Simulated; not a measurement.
# Bi2Au2K2, PBE0: a self-consistent calculation at fixed positions

Program: an electronic-structure code (development build), plane waves with its own PAW datasets. The cell is a known structure type with other elements put in, at an estimated volume. It was generated, and needn't be a real material.

## Input

Lengths are in Å, energies in eV and positions fractional. Keys for the starting density, mixing and convergence are left out.

```yaml
crystal:
  lattice:
    - [2.447979, 4.240023, 0.0]
    - [-2.447979, 4.240023, 0.0]
    - [0.0, 0.0, 9.259833]
  atoms:
    - { symbol: Bi, position: [0.3333, 0.3334, 0.75] }
    - { symbol: Bi, position: [0.6666, 0.6667, 0.25] }
    - { symbol: Au, position: [0.0, 0.0, 0.0] }
    - { symbol: Au, position: [0.0, 0.0, 0.5] }
    - { symbol: K, position: [0.3333, 0.3334, 0.25] }
    - { symbol: K, position: [0.6666, 0.6667, 0.75] }
kpoints:
  mp_grid: { grid: [3, 3, 1], shift: [0, 0, 0] }
magnetization:
  spin_polarized: false
scf:
  occupations: { method: fermi_dirac, width: 0.0258 }
hamiltonian:
  pseudopotentials: { kind: paw }
  xc: pbe0
basis:
  ecutwfc: 420
```

## Result

The hybrid ran on the mesh above. Its free energy and density were then corrected to a 4×4×2 mesh, by adding the change that a PBE run showed between the two meshes.

- Free energy: -54165.4412 eV per cell, -9027.5735 eV per atom (its zero depends on the PAW datasets)
- Valence electrons: 86
- k-points at the start of the run: 4
- Spin: not polarised

Electrons near each atom are the smooth valence density's integral over a sphere (radii in Å: Bi 1.40, Au 1.40, K 1.40). The spheres may overlap, only waves up to 11 Å⁻¹ are summed, and the values aren't ionic charges.

| Atom | Electrons |
|---|---|
| Bi 1 | 12.79 |
| Bi 2 | 12.79 |
| Au 3 | 17.61 |
| Au 4 | 17.61 |
| K 5 | 8.02 |
| K 6 | 8.02 |

Long-wave Fourier components of the smooth valence density, as its integral over the cell times exp(-iG·r), in electrons:

| h k l | d, Å | Re | Im |
|---|---|---|---|
| 0 0 2 | 4.630 | -4.75 | 0.00 |
| 0 1 0 | 4.240 | 12.7 | 0.01 |
| 1 0 0 | 4.240 | 12.7 | -0.01 |
| 1 1 0 | 4.240 | 12.7 | 0.00 |
| 0 1 1 | 3.855 | 6.61 | 0.00 |
| 0 1 -1 | 3.855 | -6.61 | 0.00 |
| 1 0 1 | 3.855 | 6.61 | 0.00 |
| 1 0 -1 | 3.855 | -6.61 | 0.00 |
| 1 1 1 | 3.855 | -6.70 | 0.00 |
| 1 1 -1 | 3.855 | 6.70 | 0.00 |
| 0 1 2 | 3.127 | 37.6 | 0.00 |
| 0 1 -2 | 3.127 | 37.6 | 0.00 |
| 1 0 2 | 3.127 | 37.6 | 0.00 |
| 1 0 -2 | 3.127 | 37.6 | 0.00 |

This state isn't known to be the ground state.
